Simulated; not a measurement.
# Cl6Dy2, a composed functional: a self-consistent calculation at fixed positions

Program: an electronic-structure code (development build), plane waves with its own PAW datasets. The cell is strained, with displaced atoms. It was generated, and needn't be a real material.

## Input

Lengths are in Å, energies in eV and positions fractional. Keys for the starting density, mixing and convergence are left out.

```yaml
crystal:
  lattice:
    - [3.847044, 0.033663, 0.04908]
    - [1.871408, -6.009845, 0.240345]
    - [-0.109415, 0.310766, -8.554016]
  atoms:
    - { symbol: Cl, position: [0.604718, 0.854515, 0.783837] }
    - { symbol: Cl, position: [0.386662, 0.187066, 0.243027] }
    - { symbol: Cl, position: [0.094154, 0.710609, 0.458219] }
    - { symbol: Cl, position: [0.808758, 0.295624, 0.927753] }
    - { symbol: Cl, position: [0.867609, 0.288177, 0.554082] }
    - { symbol: Cl, position: [0.121466, 0.685515, 0.060416] }
    - { symbol: Dy, position: [0.264005, 0.53438, 0.744412] }
    - { symbol: Dy, position: [0.715829, 0.521989, 0.233624] }
kpoints:
  mp_grid: { grid: [5, 3, 2], shift: [0.0, 0.5, 0.0] }
magnetization:
  spin_polarized: false
scf:
  occupations: { method: fermi_dirac, width: 0.0239 }
  lower_state_search: "off"
hamiltonian:
  pseudopotentials: { kind: paw }
  xc: { exchange: pbe, correlation: pbe }
basis:
  ecutwfc: 420
```

## Result

- Free energy: -27695.2118 eV per cell, -3461.9015 eV per atom (its zero depends on the PAW datasets)
- Energy extrapolated to zero smearing: -27695.1581 eV per cell
- Valence electrons: 82
- k-points at the start of the run: 16
- Spin: not polarised

Electrons near each atom are the smooth valence density's integral over a sphere (radii in Å: Cl 1.28, Dy 1.40). The spheres may overlap, only waves up to 11 Å⁻¹ are summed, and the values aren't ionic charges.

| Atom | Electrons |
|---|---|
| Cl 1 | 6.21 |
| Cl 2 | 6.18 |
| Cl 3 | 6.23 |
| Cl 4 | 6.20 |
| Cl 5 | 6.17 |
| Cl 6 | 6.28 |
| Dy 7 | 17.72 |
| Dy 8 | 17.73 |

Long-wave Fourier components of the smooth valence density, as the integral over the cell of the density times exp(-iG·r), in electrons:

| h k l | d, Å | Re | Im |
|---|---|---|---|
| 0 0 1 | 8.535 | 2.35 | 0.88 |
| 0 1 0 | 6.014 | -34.7 | 4.93 |
| 0 1 -1 | 5.093 | 2.19 | -0.74 |
| 0 1 1 | 4.757 | -4.45 | 1.93 |
| 0 0 2 | 4.268 | -24.7 | -2.74 |
| 1 0 0 | 3.683 | 0.32 | 1.41 |
| 1 1 0 | 3.643 | 6.06 | 2.19 |
| 0 1 -2 | 3.606 | 19.5 | -8.44 |
| 1 1 -1 | 3.409 | 18.6 | -5.34 |
| 1 0 -1 | 3.386 | -20.1 | 1.24 |
| 1 0 1 | 3.378 | 14.2 | 3.57 |
| 0 1 2 | 3.367 | 19.2 | 1.57 |
| 1 1 1 | 3.295 | -18.8 | 2.83 |
| 0 2 0 | 3.007 | 8.80 | -8.49 |

This state isn't known to be the ground state. Spin polarisation was switched off, and a magnetic state may lie much lower.
